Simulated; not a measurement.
# AgLuO2, PBE: a self-consistent calculation at fixed positions

Program: an electronic-structure code (development build), plane waves with its own PAW datasets. The cell is a known structure type with other elements put in, at an estimated volume. It was generated, and needn't be a real material.

## Input

Lengths are in Å, energies in eV and positions fractional. Keys for the starting density, mixing and convergence are left out.

```yaml
crystal:
  lattice:
    - [3.015761, 0.0, 0.0]
    - [-1.507881, 2.611729, 0.0]
    - [0.0, -1.74115, 5.661941]
  atoms:
    - { symbol: Ag, position: [0.0, 0.0, 0.0] }
    - { symbol: Lu, position: [0.5, 0.0, 0.5] }
    - { symbol: O, position: [0.223, 0.446, 0.669] }
    - { symbol: O, position: [0.777, 0.554, 0.331] }
kpoints:
  mp_grid: { grid: [7, 7, 3], shift: [0.0, 0.0, 0.5] }
magnetization:
  spin_polarized: false
scf:
  occupations: { method: fermi_dirac }
  lower_state_search: "off"
hamiltonian:
  pseudopotentials: { kind: paw }
  xc: pbe
basis:
  ecutwfc: 420
```

## Result

- Free energy: -23458.1304 eV per cell, -5864.5326 eV per atom (its zero depends on the PAW datasets)
- Energy extrapolated to zero smearing: -23458.1298 eV per cell
- Valence electrons: 56
- k-points at the start of the run: 44
- Spin: not polarised

Electrons near each atom are the smooth valence density's integral over a sphere (radii in Å: Ag 1.40, Lu 1.40, O 0.95). The spheres may overlap, only waves up to 11 Å⁻¹ are summed, and the values aren't ionic charges.

| Atom | Electrons |
|---|---|
| Ag 1 | 17.96 |
| Lu 2 | 24.50 |
| O 3 | 5.91 |
| O 4 | 5.91 |

Long-wave Fourier components of the smooth valence density, as its integral over the cell times exp(-iG·r), in electrons:

| h k l | d, Å | Re | Im |
|---|---|---|---|
| 0 0 1 | 5.662 | -10.8 | 0.00 |
| 0 0 2 | 2.831 | 24.3 | 0.00 |
| 1 0 0 | 2.581 | -3.11 | 0.00 |
| 0 1 -1 | 2.581 | -3.10 | 0.00 |
| 1 -1 0 | 2.581 | -3.11 | 0.00 |
| 0 1 0 | 2.496 | 18.8 | 0.00 |
| 1 0 -1 | 2.496 | 18.7 | 0.00 |
| 1 -1 1 | 2.496 | 18.7 | 0.00 |
| 1 0 1 | 2.225 | 29.1 | 0.00 |
| 1 -1 -1 | 2.225 | 29.1 | 0.00 |
| 0 1 -2 | 2.225 | 29.1 | 0.00 |
| 0 1 1 | 2.071 | 0.66 | 0.00 |
| 1 0 -2 | 2.071 | 0.66 | 0.00 |
| 1 -1 2 | 2.071 | 0.66 | 0.00 |

This state isn't known to be the ground state.
